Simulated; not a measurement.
# GdRu3B2, PBE +U with spin-orbit coupling: a self-consistent calculation at fixed positions

Program: an electronic-structure code (development build), plane waves with its own PAW datasets. The cell is a known structure type with other elements put in, at an estimated volume. It was generated, and needn't be a real material.

## Input

Lengths are in Å, energies in eV and positions fractional. Keys for the starting density, mixing and convergence are left out.

```yaml
crystal:
  lattice:
    - [5.643694, 0.0, 0.0]
    - [-2.821847, 4.887588, 0.0]
    - [0.0, 0.0, 3.050645]
  atoms:
    - { symbol: Gd, position: [0.0, 0.0, 0.0] }
    - { symbol: Ru, position: [0.5, 0.0, 0.5] }
    - { symbol: Ru, position: [0.5, 0.5, 0.5] }
    - { symbol: Ru, position: [0.0, 0.5, 0.5] }
    - { symbol: B, position: [0.3333, 0.6667, 0.0] }
    - { symbol: B, position: [0.6666, 0.3333, 0.0] }
kpoints:
  mp_grid: { grid: [4, 4, 6], shift: [0.0, 0.0, 0.5] }
magnetization:
  noncollinear: true
  spin_orbit: true
scf:
  occupations: { method: gaussian, width: 0.0137 }
hamiltonian:
  pseudopotentials: { kind: paw_fr }
  xc: pbe
  hubbard:
    projectors: all-electron-ortho-atomic
    sites: [{ species: Ru, l: d, u: 6.52, j: 0.48 }]
basis:
  ecutwfc: 420
```

## Result

- Free energy: -27274.0952 eV per cell, -4545.6825 eV per atom (its zero depends on the PAW datasets)
- Energy extrapolated to zero smearing: -27274.0946 eV per cell
- Valence electrons: 72
- k-points at the start of the run: 21
- Spin: spinor wavefunctions, with every site's spin moment under 0.01 μB

Electrons near each atom are the smooth valence density's integral over a sphere (radii in Å: Gd 1.40, Ru 1.40, B 1.15). The spheres may overlap, only waves up to 11 Å⁻¹ are summed, and the values aren't ionic charges.

| Atom | Electrons |
|---|---|
| Gd 1 | 15.78 |
| Ru 2 | 15.46 |
| Ru 3 | 15.46 |
| Ru 4 | 15.46 |
| B 5 | 2.93 |
| B 6 | 2.93 |

Eigenvalues of the Hubbard occupation matrices (spin and orbital together):

- Ru 2 4d: 0.57 0.57 0.66 0.66 0.76 0.76 0.82 0.82 0.90 0.90
- Ru 3 4d: 0.57 0.57 0.66 0.66 0.76 0.76 0.82 0.82 0.90 0.90
- Ru 4 4d: 0.57 0.57 0.66 0.66 0.76 0.76 0.82 0.82 0.90 0.90

Long-wave Fourier components of the smooth valence density, as its integral over the cell times exp(-iG·r), in electrons:

| h k l | d, Å | Re | Im |
|---|---|---|---|
| 0 1 0 | 4.888 | -1.15 | 0.00 |
| 1 0 0 | 4.888 | -1.15 | 0.00 |
| 1 -1 0 | 4.888 | -1.15 | 0.00 |
| 0 0 1 | 3.051 | -16.2 | 0.00 |
| 1 1 0 | 2.822 | 2.93 | 0.00 |
| 1 -2 0 | 2.822 | 2.93 | 0.00 |
| 2 -1 0 | 2.822 | 2.93 | 0.00 |
| 0 1 1 | 2.588 | 16.4 | 0.00 |
| 0 1 -1 | 2.588 | 16.4 | 0.00 |
| 1 0 1 | 2.588 | 16.4 | 0.00 |
| 1 0 -1 | 2.588 | 16.4 | 0.00 |
| 1 -1 1 | 2.588 | 16.4 | 0.00 |
| 1 -1 -1 | 2.588 | 16.4 | 0.00 |
| 0 2 0 | 2.444 | 30.9 | 0.00 |

A later search on this cell and these settings reached a lower state, so the state above isn't the ground state.
